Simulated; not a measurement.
# Sb3Ag9, r2SCAN: a self-consistent calculation at fixed positions

Program: an electronic-structure code (development build), plane waves with its own PAW datasets. The cell is a slab in vacuum. It was generated, and needn't be a real material.

## Input

Lengths are in Å, energies in eV and positions fractional. Keys for the starting density, mixing and convergence are left out.

```yaml
crystal:
  lattice:
    - [4.860211, 0.0, 0.0]
    - [0.185013, 5.19204, 0.0]
    - [0.0, 0.0, 25.00129487]
  atoms:
    - { symbol: Sb, position: [0.009793, 0.964865, 0.40237272] }
    - { symbol: Sb, position: [0.017932, 0.829362, 0.52487831] }
    - { symbol: Sb, position: [0.96155, 0.76723, 0.66001761] }
    - { symbol: Ag, position: [0.02281, 0.476774, 0.34522098] }
    - { symbol: Ag, position: [0.952829, 0.402877, 0.46928711] }
    - { symbol: Ag, position: [0.001587, 0.422647, 0.59861444] }
    - { symbol: Ag, position: [0.513247, 0.629334, 0.40123896] }
    - { symbol: Ag, position: [0.543949, 0.568527, 0.54011178] }
    - { symbol: Ag, position: [0.472779, 0.474604, 0.65755211] }
    - { symbol: Ag, position: [0.538982, 0.164059, 0.33998239] }
    - { symbol: Ag, position: [0.472624, 0.173546, 0.46401565] }
    - { symbol: Ag, position: [0.471889, 0.093756, 0.5999729] }
kpoints:
  mp_grid: { grid: [4, 4, 1], shift: [0.0, 0.0, 0.0] }
magnetization:
  spin_polarized: false
scf:
  occupations: { method: fermi_dirac }
  lower_state_search: "off"
hamiltonian:
  pseudopotentials: { kind: paw }
  xc: r2scan
efield:
  axis: 3
  dipole_correction: true
basis:
  ecutwfc: 500
```

## Result

- Free energy: -87927.6096 eV per cell, -7327.3008 eV per atom (its zero depends on the PAW datasets)
- Energy extrapolated to zero smearing: -87927.5343 eV per cell
- Valence electrons: 216
- k-points at the start of the run: 10
- Spin: not polarised

Electrons near each atom are the smooth valence density's integral over a sphere (radii in Å: Sb 1.40, Ag 1.40). The spheres may overlap, only waves up to 11 Å⁻¹ are summed, and the values aren't ionic charges.

| Atom | Electrons |
|---|---|
| Sb 1 | 13.09 |
| Sb 2 | 13.10 |
| Sb 3 | 13.14 |
| Ag 4 | 17.96 |
| Ag 5 | 18.18 |
| Ag 6 | 18.30 |
| Ag 7 | 18.01 |
| Ag 8 | 18.12 |
| Ag 9 | 18.12 |
| Ag 10 | 17.94 |
| Ag 11 | 18.06 |
| Ag 12 | 18.06 |

Long-wave Fourier components of the smooth valence density, as its integral over the cell times exp(-iG·r), in electrons:

| h k l | d, Å | Re | Im |
|---|---|---|---|
| 0 0 1 | 25.001 | -167 | -1.51 |
| 0 0 2 | 12.501 | 58.2 | 1.61 |
| 0 0 3 | 8.334 | 31.7 | -0.22 |
| 0 0 4 | 6.250 | -51.9 | -0.89 |
| 0 1 0 | 5.192 | -37.7 | -15.5 |
| 0 1 1 | 5.084 | 15.3 | 3.05 |
| 0 1 -1 | 5.084 | 39.3 | 20.3 |
| 0 0 5 | 5.000 | 16.0 | -0.64 |
| 1 0 0 | 4.857 | -11.9 | 4.32 |
| 0 1 2 | 4.795 | 5.02 | 7.34 |
| 0 1 -2 | 4.795 | -15.0 | -14.1 |
| 1 0 1 | 4.768 | 11.3 | -6.03 |
| 1 0 -1 | 4.768 | 5.82 | -1.42 |
| 1 0 2 | 4.527 | -4.57 | 5.99 |

This state isn't known to be the ground state.
